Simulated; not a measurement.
# Pt2Ni2O6, PBE: a self-consistent calculation at fixed positions

Program: an electronic-structure code (development build), plane waves with its own PAW datasets. The cell is a known structure type with other elements put in, at an estimated volume. It was generated, and needn't be a real material.

## Input

Lengths are in Å, energies in eV and positions fractional. Keys for the starting density, mixing and convergence are left out.

```yaml
crystal:
  lattice:
    - [2.488617, 4.310408, 0.0]
    - [-2.488617, 4.310408, 0.0]
    - [0.0, -2.873606, 4.117406]
  atoms:
    - { symbol: Pt, position: [0.0, 0.0, 0.0] }
    - { symbol: Pt, position: [0.5, 0.5, 0.5] }
    - { symbol: Ni, position: [0.2212, 0.2212, 0.6636] }
    - { symbol: Ni, position: [0.7212, 0.7212, 0.1636] }
    - { symbol: O, position: [0.3973, 0.5233, 0.8629] }
    - { symbol: O, position: [0.9423, 0.3973, 0.8629] }
    - { symbol: O, position: [0.5233, 0.9423, 0.8629] }
    - { symbol: O, position: [0.4423, 0.0233, 0.3629] }
    - { symbol: O, position: [0.0233, 0.8973, 0.3629] }
    - { symbol: O, position: [0.8973, 0.4423, 0.3629] }
kpoints:
  mp_grid: { grid: [5, 5, 5], shift: [0.0, 0.0, 0.5] }
magnetization:
  spin_polarized: false
scf:
  occupations: { method: fermi_dirac }
  lower_state_search: "off"
hamiltonian:
  pseudopotentials: { kind: paw }
  xc: pbe
basis:
  ecutwfc: 420
```

## Result

- Free energy: -40113.4124 eV per cell, -4011.3412 eV per atom (its zero depends on the PAW datasets)
- Energy extrapolated to zero smearing: -40113.2874 eV per cell
- Valence electrons: 108
- k-points at the start of the run: 19
- Spin: not polarised

Electrons near each atom are the smooth valence density's integral over a sphere (radii in Å: Pt 1.40, Ni 1.38, O 0.95). The spheres may overlap, only waves up to 11 Å⁻¹ are summed, and the values aren't ionic charges.

| Atom | Electrons |
|---|---|
| Pt 1 | 17.06 |
| Pt 2 | 17.06 |
| Ni 3 | 20.23 |
| Ni 4 | 20.23 |
| O 5 | 5.77 |
| O 6 | 5.77 |
| O 7 | 5.77 |
| O 8 | 5.77 |
| O 9 | 5.77 |
| O 10 | 5.77 |

Long-wave Fourier components of the smooth valence density, as its integral over the cell times exp(-iG·r), in electrons:

| h k l | d, Å | Re | Im |
|---|---|---|---|
| 1 1 0 | 3.535 | -8.55 | -15.7 |
| 0 1 -1 | 3.535 | -8.55 | 15.7 |
| 1 0 -1 | 3.535 | -8.55 | 15.7 |
| 0 1 1 | 2.510 | 32.6 | 10.7 |
| 1 0 1 | 2.510 | 32.6 | 10.7 |
| 1 1 -2 | 2.510 | 32.6 | -10.7 |
| 1 2 -1 | 2.489 | 33.5 | 0.00 |
| 2 1 -1 | 2.489 | 33.5 | 0.00 |
| 1 -1 0 | 2.489 | 33.5 | 0.00 |
| 1 2 0 | 2.130 | -7.26 | 6.20 |
| 2 1 0 | 2.130 | 7.26 | -6.20 |
| 1 2 -2 | 2.130 | 7.26 | 6.20 |
| 1 -1 1 | 2.130 | -7.26 | 6.20 |
| 1 -1 -1 | 2.130 | 7.26 | 6.20 |

This state isn't known to be the ground state.
